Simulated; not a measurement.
# Sm3Ge4Ru2H2KGa2, LDA: a self-consistent calculation at fixed positions

Program: an electronic-structure code (development build), plane waves with its own PAW datasets. The cell is a stack of two films. It was generated, and needn't be a real material.

## Input

Lengths are in Å, energies in eV and positions fractional. Keys for the starting density, mixing and convergence are left out.

```yaml
crystal:
  lattice:
    - [4.429152, -0.010561, 0.003135]
    - [2.20058, 5.887455, -0.054972]
    - [0.007682, -0.104566, 10.803962]
  atoms:
    - { symbol: Sm, position: [0.387476, 0.136462, 0.134153] }
    - { symbol: Sm, position: [0.744919, 0.381583, 0.511275] }
    - { symbol: Ge, position: [0.074262, 0.733716, 0.088144] }
    - { symbol: Ge, position: [0.056894, 0.813677, 0.589103] }
    - { symbol: Ge, position: [0.794987, 0.305868, 0.268468] }
    - { symbol: Ge, position: [0.376967, 0.230104, 0.375649] }
    - { symbol: Ru, position: [0.651679, 0.575173, 0.115748] }
    - { symbol: Ru, position: [0.439287, 0.99777, 0.50026] }
    - { symbol: Sm, position: [0.047203, 0.774097, 0.317723] }
    - { symbol: H, position: [0.837378, 0.872852, 0.873156] }
    - { symbol: H, position: [0.030668, 0.46519, 0.738093] }
    - { symbol: K, position: [0.411743, 0.630479, 0.798773] }
    - { symbol: Ga, position: [0.73665, 0.058597, 0.753627] }
    - { symbol: Ga, position: [0.162009, 0.209182, 0.836955] }
kpoints:
  mp_grid: { grid: [4, 3, 2], shift: [0.5, 0.0, 0.0] }
magnetization:
  spin_polarized: false
scf:
  occupations: { method: fermi_dirac }
  lower_state_search: "off"
hamiltonian:
  pseudopotentials: { kind: paw }
  xc: lda
basis:
  ecutwfc: 420
```

## Result

- Free energy: -61451.9447 eV per cell, -4389.4246 eV per atom (its zero depends on the PAW datasets)
- Energy extrapolated to zero smearing: -61450.7311 eV per cell
- Valence electrons: 173
- k-points at the start of the run: 12
- Spin: not polarised

Electrons near each atom are the smooth valence density's integral over a sphere (radii in Å: Sm 1.40, Ge 1.40, Ru 1.40, H 0.66, K 1.40, Ga 1.40). The spheres may overlap, only waves up to 11 Å⁻¹ are summed, and the values aren't ionic charges.

| Atom | Electrons |
|---|---|
| Sm 1 | 13.78 |
| Sm 2 | 13.85 |
| Ge 3 | 13.22 |
| Ge 4 | 12.99 |
| Ge 5 | 13.47 |
| Ge 6 | 14.30 |
| Ru 7 | 15.18 |
| Ru 8 | 15.55 |
| Sm 9 | 13.81 |
| H 10 | 0.60 |
| H 11 | 0.59 |
| K 12 | 7.93 |
| Ga 13 | 12.24 |
| Ga 14 | 11.93 |

Long-wave Fourier components of the smooth valence density, as its integral over the cell times exp(-iG·r), in electrons:

| h k l | d, Å | Re | Im |
|---|---|---|---|
| 0 0 1 | 10.803 | -16.3 | -23.9 |
| 0 1 0 | 5.892 | 11.8 | -9.05 |
| 0 0 2 | 5.401 | -6.65 | -9.71 |
| 0 1 -1 | 5.215 | -11.1 | -5.20 |
| 0 1 1 | 5.131 | -15.7 | 22.0 |
| 1 0 0 | 4.152 | -0.27 | -1.29 |
| 1 1 0 | 4.139 | 5.04 | 7.81 |
| 0 1 -2 | 4.020 | -27.2 | 7.09 |
| 0 1 2 | 3.944 | 25.8 | 16.0 |
| 1 0 1 | 3.886 | 5.01 | 0.04 |
| 1 1 -1 | 3.873 | -3.91 | -8.95 |
| 1 0 -1 | 3.865 | 0.76 | -7.87 |
| 1 1 1 | 3.858 | -4.39 | -1.54 |
| 0 0 3 | 3.601 | -30.9 | -20.6 |

This state isn't known to be the ground state.
